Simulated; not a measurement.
# LaPt5, PBE: a self-consistent calculation at fixed positions

Program: an electronic-structure code (development build), plane waves with its own PAW datasets. The cell matches entry 1538760 of the Crystallography Open Database, at 1.050 times its volume per atom.

## Input

Lengths are in Å, energies in eV and positions fractional. Keys for the starting density, mixing and convergence are left out.

```yaml
crystal:
  lattice:
    - [2.736902, 4.74045, 0.0]
    - [-2.736902, 4.74045, 0.0]
    - [0.0, 0.0, 4.447338]
  atoms:
    - { symbol: La, position: [0.0, 0.0, 0.0] }
    - { symbol: Pt, position: [0.3333, 0.3334, 0.0] }
    - { symbol: Pt, position: [0.6666, 0.6667, 0.0] }
    - { symbol: Pt, position: [0.5, 0.5, 0.5] }
    - { symbol: Pt, position: [0.5, 0.0, 0.5] }
    - { symbol: Pt, position: [0.0, 0.5, 0.5] }
kpoints:
  mp_grid: { grid: [4, 4, 4], shift: [0.0, 0.0, 0.0] }
magnetization:
  spin_polarized: false
scf:
  occupations: { method: fermi_dirac }
  lower_state_search: "off"
hamiltonian:
  pseudopotentials: { kind: paw }
  xc: pbe
basis:
  ecutwfc: 420
```

## Result

- Free energy: -68869.7867 eV per cell, -11478.2978 eV per atom (its zero depends on the PAW datasets)
- Energy extrapolated to zero smearing: -68869.7238 eV per cell
- Valence electrons: 101
- k-points at the start of the run: 21
- Spin: not polarised

Electrons near each atom are the smooth valence density's integral over a sphere (radii in Å: La 1.40, Pt 1.40). The spheres may overlap, only waves up to 11 Å⁻¹ are summed, and the values aren't ionic charges.

| Atom | Electrons |
|---|---|
| La 1 | 8.14 |
| Pt 2 | 17.04 |
| Pt 3 | 17.04 |
| Pt 4 | 17.04 |
| Pt 5 | 17.04 |
| Pt 6 | 17.04 |

Long-wave Fourier components of the smooth valence density, as its integral over the cell times exp(-iG·r), in electrons:

| h k l | d, Å | Re | Im |
|---|---|---|---|
| 0 1 0 | 4.740 | -22.1 | 0.00 |
| 1 0 0 | 4.740 | -22.1 | 0.00 |
| 1 1 0 | 4.740 | -22.1 | 0.00 |
| 0 0 1 | 4.447 | -7.42 | 0.00 |
| 0 1 1 | 3.243 | 4.48 | 0.00 |
| 0 1 -1 | 3.243 | 4.48 | 0.00 |
| 1 0 1 | 3.243 | 4.48 | 0.00 |
| 1 0 -1 | 3.243 | 4.48 | 0.00 |
| 1 1 1 | 3.243 | 4.48 | 0.00 |
| 1 1 -1 | 3.243 | 4.48 | 0.00 |
| 1 -1 0 | 2.737 | 13.0 | 0.01 |
| 1 2 0 | 2.737 | 13.0 | -0.01 |
| 2 1 0 | 2.737 | 13.0 | 0.01 |
| 0 2 0 | 2.370 | 18.9 | 0.01 |

This state isn't known to be the ground state.
